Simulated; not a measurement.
# Se4Si2Tl2, a composed functional: a self-consistent calculation at fixed positions

Program: an electronic-structure code (development build), plane waves with its own PAW datasets. The cell is a known structure type with other elements put in, at an estimated volume. It was generated, and needn't be a real material.

## Input

Lengths are in Å, energies in eV and positions fractional. Keys for the starting density, mixing and convergence are left out.

```yaml
crystal:
  lattice:
    - [-3.939774, 3.939774, 3.353229]
    - [3.939774, -3.939774, 3.353229]
    - [3.939774, 3.939774, -3.353229]
  atoms:
    - { symbol: Se, position: [0.6731, 0.1731, 0.8462] }
    - { symbol: Se, position: [0.1731, 0.3269, 0.5] }
    - { symbol: Se, position: [0.3269, 0.8269, 0.1538] }
    - { symbol: Se, position: [0.8269, 0.6731, 0.5] }
    - { symbol: Si, position: [0.25, 0.25, 0.0] }
    - { symbol: Si, position: [0.75, 0.75, 0.0] }
    - { symbol: Tl, position: [0.75, 0.25, 0.5] }
    - { symbol: Tl, position: [0.25, 0.75, 0.5] }
kpoints:
  mp_grid: { grid: [2, 2, 2], shift: [0, 0, 0] }
magnetization:
  spin_polarized: false
scf:
  occupations: { method: methfessel_paxton, width: 0.1199 }
hamiltonian:
  pseudopotentials: { kind: paw }
  xc:
    exchange: pbe
    correlation: pbe
    exx: [{ coeff: 0.39, omega: 0.584 }, { coeff: 0.118 }]
basis:
  ecutwfc: 420
```

## Result

The hybrid ran on the mesh above. Its free energy and density were then corrected to a 4×4×3 mesh, by adding the change that a PBE run showed between the two meshes.

- Free energy: -46049.4876 eV per cell, -5756.1860 eV per atom (its zero depends on the PAW datasets)
- Valence electrons: 98
- k-points at the start of the run: 4
- Spin: not polarised

Electrons near each atom are the smooth valence density's integral over a sphere (radii in Å: Se 1.40, Si 1.40, Tl 1.40). The spheres may overlap, only waves up to 11 Å⁻¹ are summed, and the values aren't ionic charges.

| Atom | Electrons |
|---|---|
| Se 1 | 15.02 |
| Se 2 | 15.02 |
| Se 3 | 15.02 |
| Se 4 | 15.02 |
| Si 5 | 2.43 |
| Si 6 | 2.43 |
| Tl 7 | 11.50 |
| Tl 8 | 11.50 |

Long-wave Fourier components of the smooth valence density, as its integral over the cell times exp(-iG·r), in electrons:

| h k l | d, Å | Re | Im |
|---|---|---|---|
| 0 0 1 | 5.572 | -28.0 | 0.00 |
| 1 -1 0 | 5.572 | -28.0 | 0.00 |
| 1 -1 -1 | 3.940 | -7.75 | 0.00 |
| 1 -1 1 | 3.940 | -7.75 | 0.00 |
| 1 1 -1 | 3.353 | 29.0 | 0.00 |
| 1 0 -2 | 3.119 | 32.5 | 0.00 |
| 1 -2 0 | 3.119 | -32.5 | 0.00 |
| 2 -1 -1 | 3.119 | -32.5 | 0.00 |
| 0 1 1 | 3.119 | 32.5 | 0.00 |
| 0 1 -2 | 3.119 | -32.5 | 0.00 |
| 1 0 1 | 3.119 | -32.5 | 0.00 |
| 1 -2 1 | 3.119 | 32.5 | 0.00 |
| 2 -1 0 | 3.119 | 32.5 | 0.00 |
| 1 1 -2 | 2.873 | 2.60 | 0.00 |

This state isn't known to be the ground state.
